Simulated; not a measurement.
# O2Be2, LDA: a self-consistent calculation at fixed positions

Program: an electronic-structure code (development build), plane waves with its own PAW datasets. The cell is a crystal's, with a point defect. It was generated, and needn't be a real material.

## Input

Lengths are in Å, energies in eV and positions fractional. Keys for the starting density, mixing and convergence are left out.

```yaml
crystal:
  lattice:
    - [2.763995, 0.001902, 0.002544]
    - [-1.38035, 2.396758, 0.000143]
    - [0.004129, 0.002652, 4.478522]
  atoms:
    - { symbol: O, position: [0.348551, 0.641407, 0.009533] }
    - { symbol: Be, position: [0.683764, 0.334597, 0.528638] }
    - { symbol: Be, position: [0.344523, 0.669469, 0.359393] }
    - { symbol: O, position: [0.674556, 0.328784, 0.879132] }
kpoints:
  mp_grid: { grid: [7, 7, 4], shift: [0.0, 0.0, 0.0] }
magnetization:
  spin_polarized: false
scf:
  occupations: { method: fermi_dirac, width: 0.0258 }
  lower_state_search: "off"
hamiltonian:
  pseudopotentials: { kind: paw }
  xc: lda
basis:
  ecutwfc: 420
```

## Result

- Free energy: -1277.0171 eV per cell, -319.2543 eV per atom (its zero depends on the PAW datasets)
- Energy extrapolated to zero smearing: -1277.0143 eV per cell
- Valence electrons: 16
- k-points at the start of the run: 99
- Spin: not polarised

Electrons near each atom are the smooth valence density's integral over a sphere (radii in Å: O 0.95, Be 1.31). The spheres may overlap, only waves up to 11 Å⁻¹ are summed, and the values aren't ionic charges.

| Atom | Electrons |
|---|---|
| O 1 | 5.58 |
| Be 2 | 3.31 |
| Be 3 | 3.31 |
| O 4 | 5.58 |

Long-wave Fourier components of the smooth valence density, as its integral over the cell times exp(-iG·r), in electrons:

| h k l | d, Å | Re | Im |
|---|---|---|---|
| 0 0 1 | 4.479 | 6.85 | 2.50 |
| 0 1 0 | 2.398 | -4.25 | -0.37 |
| 1 0 0 | 2.396 | -4.00 | 0.29 |
| 1 -1 0 | 2.393 | -3.33 | 0.53 |
| 0 0 2 | 2.239 | 3.66 | 3.08 |
| 0 1 1 | 2.115 | -0.78 | -0.39 |
| 1 0 1 | 2.115 | -4.93 | -1.40 |
| 0 1 -1 | 2.113 | -5.05 | 1.32 |
| 1 -1 1 | 2.112 | 0.09 | 0.04 |
| 1 0 -1 | 2.111 | -0.57 | 0.25 |
| 1 -1 -1 | 2.110 | -4.15 | 2.36 |
| 1 0 2 | 1.638 | -3.33 | -2.41 |
| 0 1 2 | 1.637 | 0.76 | 0.74 |
| 1 -1 2 | 1.636 | 1.40 | 0.84 |

This state isn't known to be the ground state.
